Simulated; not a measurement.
# La2Ni2ONP2, PBE +U: a self-consistent calculation at fixed positions

Program: an electronic-structure code (development build), plane waves with its own PAW datasets. The cell is a crystal's, with a point defect. It was generated, and needn't be a real material.

## Input

Lengths are in Å, energies in eV and positions fractional. Keys for the starting density, mixing and convergence are left out.

```yaml
crystal:
  lattice:
    - [4.254888, -0.105187, 0.051762]
    - [-0.105187, 4.06723, -0.054918]
    - [0.103624, -0.109941, 8.015578]
  atoms:
    - { symbol: La, position: [0.256187, 0.251451, 0.139753] }
    - { symbol: La, position: [0.765852, 0.761483, 0.847716] }
    - { symbol: Ni, position: [0.72843, 0.2743, 0.504446], spin: 2.0 }
    - { symbol: Ni, position: [0.248576, 0.76355, 0.521679], spin: 2.0 }
    - { symbol: O, position: [0.751758, 0.23883, 0.009601] }
    - { symbol: "N", position: [0.243183, 0.742656, 0.012022] }
    - { symbol: P, position: [0.243548, 0.265357, 0.617203] }
    - { symbol: P, position: [0.732956, 0.744557, 0.382086] }
kpoints:
  mp_grid: { grid: [4, 5, 3], shift: [0.5, 0.0, 0.5] }
magnetization:
  spin_polarized: true
scf:
  occupations: { method: gaussian, width: 0.0669 }
hamiltonian:
  pseudopotentials: { kind: paw }
  xc: pbe
  hubbard:
    projectors: all-electron-ortho-atomic
    sites: [{ species: Ni, l: d, u_eff: 4.09 }]
total_charge: 1
basis:
  ecutwfc: 420
```

## Result

- Free energy: -26656.9721 eV per cell, -3332.1215 eV per atom (its zero depends on the PAW datasets)
- Energy extrapolated to zero smearing: -26656.9659 eV per cell
- Valence electrons: 78
- k-points at the start of the run: 30
- Spin: collinear
- Total spin moment of the cell: about -0.8 μB

Electrons near each atom are the smooth valence density's integral over a sphere (radii in Å: La 1.40, Ni 1.38, O 0.95, N 1.02, P 1.39). The spheres may overlap, only waves up to 11 Å⁻¹ are summed, and the values aren't ionic charges. The spin moments are the program's own, from other spheres that don't overlap.

| Atom | Electrons | Spin moment, μB |
|---|---|---|
| La 1 | 8.36 | -0.04 |
| La 2 | 8.19 | -0.01 |
| Ni 3 | 17.91 | -0.03 |
| Ni 4 | 17.93 | -0.03 |
| O 5 | 5.65 | -0.06 |
| N 6 | 4.74 | -0.49 |
| P 7 | 4.70 | -0.01 |
| P 8 | 4.46 | -0.01 |

Long-wave Fourier components of the smooth valence density, as its integral over the cell times exp(-iG·r), in electrons:

| h k l | d, Å | Re | Im |
|---|---|---|---|
| 0 0 1 | 8.012 | -18.7 | 2.50 |
| 1 0 0 | 4.250 | -1.53 | 0.82 |
| 0 1 0 | 4.062 | -0.86 | -0.93 |
| 0 0 2 | 4.006 | 36.7 | -6.55 |
| 1 0 1 | 3.792 | -1.34 | 1.56 |
| 1 0 -1 | 3.717 | 6.10 | -0.08 |
| 0 1 -1 | 3.662 | 8.47 | -1.72 |
| 0 1 1 | 3.585 | -5.12 | -1.02 |
| 1 -1 0 | 3.013 | -23.1 | -4.68 |
| 1 0 2 | 2.951 | -15.4 | 1.17 |
| 0 1 -2 | 2.891 | 6.68 | -2.18 |
| 1 0 -2 | 2.881 | 11.6 | 0.58 |
| 1 1 0 | 2.866 | 23.9 | -0.03 |
| 1 -1 1 | 2.855 | 20.7 | 3.58 |

This state isn't known to be the ground state.
